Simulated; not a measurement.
# KCl, r2SCAN: a self-consistent calculation at fixed positions

Program: an electronic-structure code (development build), plane waves with its own PAW datasets. The cell matches entry 9003112 of the Crystallography Open Database, at 1.020 times its volume per atom.

## Input

Lengths are in Å, energies in eV and positions fractional. Keys for the starting density, mixing and convergence are left out.

```yaml
crystal:
  lattice:
    - [0.0, 3.16498112, 3.16498112]
    - [3.16498112, 0.0, 3.16498112]
    - [3.16498112, 3.16498112, 0.0]
  atoms:
    - { symbol: K, position: [0.0, 0.0, 0.0], spin: 0.5 }
    - { symbol: Cl, position: [0.5, 0.5, 0.5], spin: 0.5 }
kpoints:
  mp_grid: { grid: [5, 5, 5], shift: [0.0, 0.0, 0.0] }
magnetization:
  spin_polarized: true
scf:
  occupations: { method: fermi_dirac, width: 0.031 }
hamiltonian:
  pseudopotentials: { kind: paw }
  xc: r2scan
basis:
  ecutwfc: 500
total_charge: 1.0
```

## Result

- Free energy: -2630.4472 eV per cell, -1315.2236 eV per atom (its zero depends on the PAW datasets)
- Energy extrapolated to zero smearing: -2630.4472 eV per cell
- Valence electrons: 15
- k-points at the start of the run: 63 (the crystal's symmetry wasn't imposed)
- Spin: collinear
- Total spin moment of the cell: about 1.0 μB

Electrons near each atom are the smooth valence density's integral over a sphere (radii in Å: K 1.40, Cl 1.28). The spheres may overlap, only waves up to 11 Å⁻¹ are summed, and the values aren't ionic charges. The spin moments are the program's own, from other spheres that don't overlap.

| Atom | Electrons | Spin moment, μB |
|---|---|---|
| K 1 | 7.76 | 0.01 |
| Cl 2 | 5.78 | 0.89 |

Long-wave Fourier components of the smooth valence density, as its integral over the cell times exp(-iG·r), in electrons:

| h k l | d, Å | Re | Im |
|---|---|---|---|
| 0 0 1 | 3.655 | 1.65 | 0.00 |
| 0 1 0 | 3.655 | 1.65 | 0.00 |
| 1 0 0 | 3.655 | 1.65 | 0.00 |
| 1 1 1 | 3.655 | 1.65 | 0.00 |
| 0 1 1 | 3.165 | 8.78 | 0.00 |
| 1 0 1 | 3.165 | 9.22 | 0.00 |
| 1 1 0 | 3.165 | 8.78 | 0.00 |
| 1 2 1 | 2.238 | 5.29 | 0.00 |
| 2 1 1 | 2.238 | 5.55 | 0.00 |
| 0 1 -1 | 2.238 | 5.55 | 0.00 |
| 1 0 -1 | 2.238 | 5.29 | 0.00 |
| 1 1 2 | 2.238 | 5.55 | 0.00 |
| 1 -1 0 | 2.238 | 5.55 | 0.00 |
| 0 1 2 | 1.909 | 1.66 | 0.00 |

This state isn't known to be the ground state.
